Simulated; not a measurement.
# Ba2F2Br2, a composed functional: a self-consistent calculation at fixed positions

Program: an electronic-structure code (development build), plane waves with its own PAW datasets. The cell is a known structure type with other elements put in, at an estimated volume. It was generated, and needn't be a real material.

## Input

Lengths are in Å, energies in eV and positions fractional. Keys for the starting density, mixing and convergence are left out.

```yaml
crystal:
  lattice:
    - [4.45218, 0.0, 0.0]
    - [0.0, 4.45218, 0.0]
    - [0.0, 0.0, 7.320629]
  atoms:
    - { symbol: Ba, position: [0.25, 0.25, 0.2049] }
    - { symbol: Ba, position: [0.75, 0.75, 0.7951] }
    - { symbol: F, position: [0.75, 0.25, 0.0] }
    - { symbol: F, position: [0.25, 0.75, 0.0] }
    - { symbol: Br, position: [0.25, 0.25, 0.6472] }
    - { symbol: Br, position: [0.75, 0.75, 0.3528] }
kpoints:
  mp_grid: { grid: [4, 4, 3], shift: [0.0, 0.0, 0.5] }
magnetization:
  spin_polarized: false
scf:
  occupations: { method: fermi_dirac }
  lower_state_search: "off"
hamiltonian:
  pseudopotentials: { kind: paw }
  xc: { exchange: r2scan, correlation: pbe }
basis:
  ecutwfc: 500
```

## Result

- Free energy: -19147.1130 eV per cell, -3191.1855 eV per atom (its zero depends on the PAW datasets)
- Energy extrapolated to zero smearing: -19147.1130 eV per cell
- Valence electrons: 48
- k-points at the start of the run: 12
- Spin: not polarised

Electrons near each atom are the smooth valence density's integral over a sphere (radii in Å: Ba 1.40, F 0.96, Br 1.40). The spheres may overlap, only waves up to 11 Å⁻¹ are summed, and the values aren't ionic charges.

| Atom | Electrons |
|---|---|
| Ba 1 | 7.34 |
| Ba 2 | 7.34 |
| F 3 | 6.75 |
| F 4 | 6.75 |
| Br 5 | 6.20 |
| Br 6 | 6.20 |

Long-wave Fourier components of the smooth valence density, as its integral over the cell times exp(-iG·r), in electrons:

| h k l | d, Å | Re | Im |
|---|---|---|---|
| 0 0 1 | 7.321 | 10.7 | 0.00 |
| 0 1 1 | 3.804 | -2.77 | 0.00 |
| 0 1 -1 | 3.804 | 2.77 | 0.00 |
| 1 0 1 | 3.804 | -2.77 | 0.00 |
| 1 0 -1 | 3.804 | 2.77 | 0.00 |
| 0 0 2 | 3.660 | 2.14 | 0.00 |
| 1 1 0 | 3.148 | -2.42 | 0.00 |
| 1 -1 0 | 3.148 | 2.42 | 0.00 |
| 1 1 1 | 2.892 | 12.4 | 0.00 |
| 1 1 -1 | 2.892 | 12.4 | 0.00 |
| 1 -1 1 | 2.892 | -12.4 | 0.00 |
| 1 -1 -1 | 2.892 | -12.4 | 0.00 |
| 0 1 2 | 2.827 | -8.23 | 0.00 |
| 0 1 -2 | 2.827 | 8.23 | 0.00 |

This state isn't known to be the ground state.
